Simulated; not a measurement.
# C2N2H6, PBE: a self-consistent calculation at fixed positions

Program: an electronic-structure code (development build), plane waves with its own PAW datasets. The system is an isolated atom, molecule or cluster in a periodic box.

## Input

Lengths are in Å, energies in eV and positions fractional. Keys for the starting density, mixing and convergence are left out.

```yaml
crystal:
  lattice:
    - [12.170589, 0.0, 0.0]
    - [0.0, 11.967844, 0.0]
    - [0.0, 0.0, 10.339925]
  atoms:
    - { symbol: C, position: [0.378399478, 0.567117082, 0.420807397] }
    - { symbol: "N", position: [0.466810016, 0.545935359, 0.468153511] }
    - { symbol: "N", position: [0.511659596, 0.427231578, 0.449675725] }
    - { symbol: C, position: [0.615085905, 0.422685665, 0.513403303] }
    - { symbol: H, position: [0.331313216, 0.514306964, 0.389971612] }
    - { symbol: H, position: [0.336912514, 0.663074069, 0.43442041] }
    - { symbol: H, position: [0.456630292, 0.382324323, 0.505546884] }
    - { symbol: H, position: [0.61151264, 0.446098147, 0.610028388] }
    - { symbol: H, position: [0.643653088, 0.336925931, 0.520306339] }
    - { symbol: H, position: [0.668686784, 0.481241626, 0.473508012] }
kpoints:
  mp_grid: { grid: [1, 1, 1], shift: [0.0, 0.0, 0.0] }
magnetization:
  spin_polarized: false
scf:
  occupations: { method: fermi_dirac, width: 0.0125 }
  lower_state_search: "off"
hamiltonian:
  pseudopotentials: { kind: paw }
  xc: pbe
basis:
  ecutwfc: 420
```

## Result

- Free energy: -1362.8819 eV per cell, -136.2882 eV per atom (its zero depends on the PAW datasets)
- Energy extrapolated to zero smearing: -1362.8819 eV per cell
- Valence electrons: 24
- k-points at the start of the run: 1
- Spin: not polarised

Electrons near each atom are the smooth valence density's integral over a sphere (radii in Å: C 1.06, N 1.02, H 0.66). The spheres may overlap, only waves up to 11 Å⁻¹ are summed, and the values aren't ionic charges.

| Atom | Electrons |
|---|---|
| C 1 | 5.04 |
| N 2 | 5.41 |
| N 3 | 5.37 |
| C 4 | 4.91 |
| H 5 | 1.14 |
| H 6 | 0.70 |
| H 7 | 0.94 |
| H 8 | 0.96 |
| H 9 | 0.88 |
| H 10 | 0.94 |

Long-wave Fourier components of the smooth valence density, as its integral over the cell times exp(-iG·r), in electrons:

| h k l | d, Å | Re | Im |
|---|---|---|---|
| 1 0 0 | 12.171 | -19.1 | -0.37 |
| 0 1 0 | 11.968 | -20.6 | -1.91 |
| 0 0 1 | 10.340 | -21.6 | -4.41 |
| 1 1 0 | 8.533 | 20.7 | 2.20 |
| 1 -1 0 | 8.533 | 12.4 | -1.46 |
| 1 0 1 | 7.880 | 14.7 | 3.46 |
| 1 0 -1 | 7.880 | 20.0 | -3.54 |
| 0 1 1 | 7.824 | 19.6 | 5.78 |
| 0 1 -1 | 7.824 | 17.5 | -1.94 |
| 1 1 1 | 6.582 | -17.0 | -5.49 |
| 1 1 -1 | 6.582 | -20.4 | 1.89 |
| 1 -1 1 | 6.582 | -8.51 | -0.72 |
| 1 -1 -1 | 6.582 | -14.0 | 4.22 |
| 2 0 0 | 6.085 | 8.75 | 0.55 |

This state isn't known to be the ground state.
